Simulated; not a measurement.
# HoB6, PBE +U: a self-consistent calculation at fixed positions

Program: an electronic-structure code (development build), plane waves with its own PAW datasets. The cell is a known structure type with other elements put in, at an estimated volume. It was generated, and needn't be a real material.

## Input

Lengths are in Å, energies in eV and positions fractional. Keys for the starting density, mixing and convergence are left out.

```yaml
crystal:
  lattice:
    - [4.08178793, 0.0, 0.0]
    - [0.0, 4.08178793, 0.0]
    - [0.0, 0.0, 4.08178793]
  atoms:
    - { symbol: Ho, position: [0.5, 0.5, 0.5], spin: 4.0 }
    - { symbol: B, position: [0.0, 0.0, 0.29823] }
    - { symbol: B, position: [0.0, 0.0, 0.70177] }
    - { symbol: B, position: [0.29823, 0.0, 0.0] }
    - { symbol: B, position: [0.70177, 0.0, 0.0] }
    - { symbol: B, position: [0.0, 0.29823, 0.0] }
    - { symbol: B, position: [0.0, 0.70177, 0.0] }
kpoints:
  mp_grid: { grid: [5, 5, 5], shift: [0.0, 0.0, 0.0] }
magnetization:
  spin_polarized: true
scf:
  occupations: { method: fermi_dirac }
hamiltonian:
  pseudopotentials: { kind: paw }
  xc: pbe
  hubbard:
    projectors: all-electron-ortho-atomic
    sites: [{ species: Ho, l: f, u_eff: 7.35 }]
basis:
  ecutwfc: 420
```

## Result

- Free energy: -12257.0130 eV per cell, -1751.0019 eV per atom (its zero depends on the PAW datasets)
- Energy extrapolated to zero smearing: -12257.0009 eV per cell
- Valence electrons: 39
- k-points at the start of the run: 63 (the crystal's symmetry wasn't imposed)
- Spin: collinear
- Total spin moment of the cell: about 3.0 μB

Electrons near each atom are the smooth valence density's integral over a sphere (radii in Å: Ho 1.40, B 1.15). The spheres may overlap, only waves up to 11 Å⁻¹ are summed, and the values aren't ionic charges. The spin moments are the program's own, from other spheres that don't overlap.

| Atom | Electrons | Spin moment, μB |
|---|---|---|
| Ho 1 | 18.98 | 3.05 |
| B 2 | 3.72 | 0.00 |
| B 3 | 3.72 | 0.00 |
| B 4 | 3.72 | 0.00 |
| B 5 | 3.72 | 0.00 |
| B 6 | 3.72 | 0.00 |
| B 7 | 3.72 | 0.00 |

Eigenvalues of the Hubbard occupation matrices (spin up; spin down):

- Ho 1 4f: 0.99 0.99 0.99 1.00 1.00 1.00 1.00; 0.00 0.00 0.00 0.98 0.98 0.98 0.98

Long-wave Fourier components of the smooth valence density, as its integral over the cell times exp(-iG·r), in electrons:

| h k l | d, Å | Re | Im |
|---|---|---|---|
| 0 0 1 | 4.082 | -9.25 | 0.00 |
| 0 1 0 | 4.082 | -9.25 | 0.00 |
| 1 0 0 | 4.082 | -9.25 | 0.00 |
| 0 1 1 | 2.886 | 14.4 | 0.00 |
| 0 1 -1 | 2.886 | 14.4 | 0.00 |
| 1 0 1 | 2.886 | 14.4 | 0.00 |
| 1 0 -1 | 2.886 | 14.4 | 0.00 |
| 1 1 0 | 2.886 | 14.4 | 0.00 |
| 1 -1 0 | 2.886 | 14.4 | 0.00 |
| 1 1 1 | 2.357 | -13.1 | 0.00 |
| 1 1 -1 | 2.357 | -13.1 | 0.00 |
| 1 -1 1 | 2.357 | -13.1 | 0.00 |
| 1 -1 -1 | 2.357 | -13.1 | 0.00 |
| 0 0 2 | 2.041 | 11.2 | 0.00 |

A later search on this cell and these settings reached a state 9.1 meV per atom lower, so the state above isn't the ground state. An open f shell has many self-consistent states, and a run often ends in a higher one.
